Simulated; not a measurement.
# Ni2HoGe2, r2SCAN: a self-consistent calculation at fixed positions

Program: an electronic-structure code (development build), plane waves with its own PAW datasets. The cell is a known structure type with other elements put in, at an estimated volume. It was generated, and needn't be a real material.

## Input

Lengths are in Å, energies in eV and positions fractional. Keys for the starting density, mixing and convergence are left out.

```yaml
crystal:
  lattice:
    - [0.0, 4.054499, 0.0]
    - [4.054499, 0.0, 0.0]
    - [2.027249, 2.027249, -4.904419]
  atoms:
    - { symbol: Ni, position: [0.75, 0.25, 0.5] }
    - { symbol: Ni, position: [0.25, 0.75, 0.5] }
    - { symbol: Ho, position: [0.0, 0.0, 0.0] }
    - { symbol: Ge, position: [0.39, 0.39, 0.22] }
    - { symbol: Ge, position: [0.61, 0.61, 0.78] }
kpoints:
  mp_grid: { grid: [5, 5, 4], shift: [0.0, 0.0, 0.0] }
magnetization:
  spin_polarized: false
scf:
  occupations: { method: fermi_dirac }
  lower_state_search: standard
hamiltonian:
  pseudopotentials: { kind: paw }
  xc: r2scan
basis:
  ecutwfc: 500
```

## Result

- Free energy: -31626.9637 eV per cell, -6325.3927 eV per atom (its zero depends on the PAW datasets)
- Energy extrapolated to zero smearing: -31626.7401 eV per cell
- Valence electrons: 85
- k-points at the start of the run: 51 (the crystal's symmetry wasn't imposed)
- Spin: not polarised

Electrons near each atom are the smooth valence density's integral over a sphere (radii in Å: Ni 1.38, Ho 1.40, Ge 1.40). The spheres may overlap, only waves up to 11 Å⁻¹ are summed, and the values aren't ionic charges.

| Atom | Electrons |
|---|---|
| Ni 1 | 17.60 |
| Ni 2 | 17.60 |
| Ho 3 | 18.92 |
| Ge 4 | 13.40 |
| Ge 5 | 13.40 |

Long-wave Fourier components of the smooth valence density, as its integral over the cell times exp(-iG·r), in electrons:

| h k l | d, Å | Re | Im |
|---|---|---|---|
| 0 0 1 | 4.904 | -10.4 | 0.00 |
| 0 1 0 | 3.747 | -1.29 | 0.00 |
| 1 0 0 | 3.747 | -1.30 | 0.00 |
| 0 1 1 | 3.747 | -1.29 | 0.00 |
| 1 0 1 | 3.747 | -1.30 | 0.00 |
| 1 -1 0 | 2.867 | 5.27 | 0.00 |
| 1 1 1 | 2.867 | 5.27 | 0.00 |
| 0 1 -1 | 2.545 | 20.3 | 0.00 |
| 1 0 -1 | 2.545 | 20.3 | 0.00 |
| 0 1 2 | 2.545 | 20.3 | 0.00 |
| 1 0 2 | 2.545 | 20.3 | 0.00 |
| 1 1 0 | 2.475 | 39.4 | 0.00 |
| 1 -1 1 | 2.475 | 39.4 | 0.00 |
| 1 -1 -1 | 2.475 | 39.4 | 0.00 |

This state isn't known to be the ground state.
